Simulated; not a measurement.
# Cr4O16B4ZnC4H4, r2SCAN: a self-consistent calculation at fixed positions

Program: an electronic-structure code (development build), plane waves with its own PAW datasets. The cell is a stack of two films. It was generated, and needn't be a real material.

## Input

Lengths are in Å, energies in eV and positions fractional. Keys for the starting density, mixing and convergence are left out.

```yaml
crystal:
  lattice:
    - [4.819291, -0.036198, 0.009481]
    - [-1.928242, -5.57816, -0.018927]
    - [0.025447, 0.034598, 12.888678]
  atoms:
    - { symbol: Cr, position: [0.287564, 0.385916, 0.221838] }
    - { symbol: Cr, position: [0.684004, 0.16539, 0.484181] }
    - { symbol: Cr, position: [0.580609, 0.993874, 0.094323] }
    - { symbol: Cr, position: [0.971826, 0.778384, 0.358026] }
    - { symbol: O, position: [0.934801, 0.280383, 0.02541] }
    - { symbol: O, position: [0.332512, 0.082151, 0.292007] }
    - { symbol: O, position: [0.817217, 0.150784, 0.207303] }
    - { symbol: O, position: [0.216954, 0.930853, 0.480246] }
    - { symbol: O, position: [0.352923, 0.232523, 0.107363] }
    - { symbol: O, position: [0.744977, 0.016005, 0.37295] }
    - { symbol: O, position: [0.224182, 0.67968, 0.160367] }
    - { symbol: O, position: [0.618733, 0.471222, 0.420549] }
    - { symbol: O, position: [0.734186, 0.631219, 0.236941] }
    - { symbol: O, position: [0.131972, 0.396746, 0.502334] }
    - { symbol: O, position: [0.813614, 0.747151, 0.07413] }
    - { symbol: O, position: [0.202823, 0.534113, 0.34279] }
    - { symbol: B, position: [0.233089, 0.290487, 0.02607] }
    - { symbol: B, position: [0.638523, 0.081238, 0.288149] }
    - { symbol: B, position: [0.923009, 0.693269, 0.151306] }
    - { symbol: B, position: [0.320203, 0.474476, 0.420074] }
    - { symbol: Zn, position: [0.55156, 0.019803, 0.619362] }
    - { symbol: O, position: [0.220702, 0.898164, 0.950041] }
    - { symbol: O, position: [0.229683, 0.403313, 0.947922] }
    - { symbol: C, position: [0.062879, 0.672892, 0.779984] }
    - { symbol: C, position: [0.846489, 0.531422, 0.862677] }
    - { symbol: H, position: [0.969533, 0.723387, 0.712957] }
    - { symbol: H, position: [0.69651, 0.429731, 0.804564] }
    - { symbol: H, position: [0.202434, 0.584231, 0.738368] }
    - { symbol: H, position: [0.715767, 0.615368, 0.901252] }
    - { symbol: C, position: [0.264769, 0.861651, 0.842844] }
    - { symbol: C, position: [0.954762, 0.402247, 0.952126] }
    - { symbol: O, position: [0.476167, 0.993075, 0.788075] }
    - { symbol: O, position: [0.976808, 0.129599, 0.612365] }
kpoints:
  mp_grid: { grid: [4, 3, 2], shift: [0.0, 0.5, 0.5] }
magnetization:
  spin_polarized: false
scf:
  occupations: { method: fermi_dirac }
  lower_state_search: "off"
hamiltonian:
  pseudopotentials: { kind: paw }
  xc: r2scan
basis:
  ecutwfc: 500
```

## Result

- Free energy: -27634.7798 eV per cell, -837.4176 eV per atom (its zero depends on the PAW datasets)
- Energy extrapolated to zero smearing: -27634.3816 eV per cell
- Valence electrons: 196
- k-points at the start of the run: 12
- Spin: not polarised

Electrons near each atom are the smooth valence density's integral over a sphere (radii in Å: Cr 1.40, O 0.95, B 1.15, Zn 1.40, C 1.06, H 0.66). The spheres may overlap, only waves up to 11 Å⁻¹ are summed, and the values aren't ionic charges.

| Atom | Electrons |
|---|---|
| Cr 1 | 13.99 |
| Cr 2 | 14.08 |
| Cr 3 | 13.36 |
| Cr 4 | 13.42 |
| O 5 | 6.40 |
| O 6 | 5.79 |
| O 7 | 5.95 |
| O 8 | 5.48 |
| O 9 | 6.05 |
| O 10 | 6.04 |
| O 11 | 5.78 |
| O 12 | 5.78 |
| O 13 | 5.88 |
| O 14 | 5.78 |
| O 15 | 6.01 |
| O 16 | 6.05 |
| B 17 | 6.33 |
| B 18 | 5.42 |
| B 19 | 5.64 |
| B 20 | 5.66 |
| Zn 21 | 11.74 |
| O 22 | 5.72 |
| O 23 | 6.37 |
| C 24 | 4.75 |
| C 25 | 4.64 |
| H 26 | 0.89 |
| H 27 | 0.88 |
| H 28 | 0.84 |
| H 29 | 0.93 |
| C 30 | 5.04 |
| C 31 | 5.67 |
| O 32 | 5.92 |
| O 33 | 5.43 |

Long-wave Fourier components of the smooth valence density, as its integral over the cell times exp(-iG·r), in electrons:

| h k l | d, Å | Re | Im |
|---|---|---|---|
| 0 0 1 | 12.889 | -2.78 | -46.3 |
| 0 0 2 | 6.444 | 8.60 | 1.37 |
| 0 1 0 | 5.592 | 18.3 | -11.4 |
| 0 1 -1 | 5.141 | -9.39 | -3.68 |
| 0 1 1 | 5.120 | -13.2 | 16.1 |
| 1 0 0 | 4.567 | -0.17 | -3.91 |
| 1 0 1 | 4.307 | 1.25 | -12.7 |
| 1 0 -1 | 4.302 | 1.92 | -11.1 |
| 0 0 3 | 4.296 | -7.02 | -5.72 |
| 1 -1 0 | 4.268 | -26.0 | 4.47 |
| 0 1 -2 | 4.235 | 23.4 | 1.83 |
| 0 1 2 | 4.212 | -7.44 | -35.4 |
| 1 -1 1 | 4.059 | 8.52 | -18.8 |
| 1 -1 -1 | 4.044 | 1.02 | 21.7 |

This state isn't known to be the ground state.
